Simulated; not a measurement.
# Se2Lu2Ag2, PBE: a self-consistent calculation at fixed positions

Program: an electronic-structure code (development build), plane waves with its own PAW datasets. The cell is a known structure type with other elements put in, at an estimated volume. It was generated, and needn't be a real material.

## Input

Lengths are in Å, energies in eV and positions fractional. Keys for the starting density, mixing and convergence are left out.

```yaml
crystal:
  lattice:
    - [4.600516, 0.0, 0.0]
    - [-2.300258, 3.984166, 0.0]
    - [0.0, 0.0, 7.178195]
  atoms:
    - { symbol: Se, position: [0.3333, 0.6667, 0.279] }
    - { symbol: Se, position: [0.6666, 0.3333, 0.779] }
    - { symbol: Lu, position: [0.0, 0.0, 0.0] }
    - { symbol: Lu, position: [0.0, 0.0, 0.5] }
    - { symbol: Ag, position: [0.3333, 0.6667, 0.685] }
    - { symbol: Ag, position: [0.6666, 0.3333, 0.185] }
kpoints:
  mp_grid: { grid: [5, 5, 3], shift: [0.0, 0.0, 0.0] }
magnetization:
  spin_polarized: false
scf:
  occupations: { method: gaussian, width: 0.0906 }
  lower_state_search: "off"
hamiltonian:
  pseudopotentials: { kind: paw }
  xc: pbe
basis:
  ecutwfc: 420
```

## Result

- Free energy: -55586.0991 eV per cell, -9264.3499 eV per atom (its zero depends on the PAW datasets)
- Energy extrapolated to zero smearing: -55586.0859 eV per cell
- Valence electrons: 120
- k-points at the start of the run: 24
- Spin: not polarised

Electrons near each atom are the smooth valence density's integral over a sphere (radii in Å: Se 1.40, Lu 1.40, Ag 1.40). The spheres may overlap, only waves up to 11 Å⁻¹ are summed, and the values aren't ionic charges.

| Atom | Electrons |
|---|---|
| Se 1 | 15.00 |
| Se 2 | 15.00 |
| Lu 3 | 22.78 |
| Lu 4 | 22.78 |
| Ag 5 | 18.19 |
| Ag 6 | 18.19 |

Long-wave Fourier components of the smooth valence density, as its integral over the cell times exp(-iG·r), in electrons:

| h k l | d, Å | Re | Im |
|---|---|---|---|
| 0 1 0 | 3.984 | 11.8 | 0.00 |
| 1 0 0 | 3.984 | 11.8 | -0.01 |
| 1 -1 0 | 3.984 | 11.8 | -0.01 |
| 0 0 2 | 3.589 | -4.32 | -12.1 |
| 0 1 1 | 3.484 | -1.90 | -13.3 |
| 0 1 -1 | 3.484 | 1.90 | -13.3 |
| 1 0 1 | 3.484 | 1.90 | 13.3 |
| 1 0 -1 | 3.484 | -1.90 | 13.3 |
| 1 -1 1 | 3.484 | -1.90 | -13.3 |
| 1 -1 -1 | 3.484 | 1.90 | -13.3 |
| 0 1 2 | 2.667 | 48.9 | 4.81 |
| 0 1 -2 | 2.667 | 48.9 | -4.81 |
| 1 0 2 | 2.667 | 48.9 | 4.82 |
| 1 0 -2 | 2.667 | 48.9 | -4.81 |

This state isn't known to be the ground state.
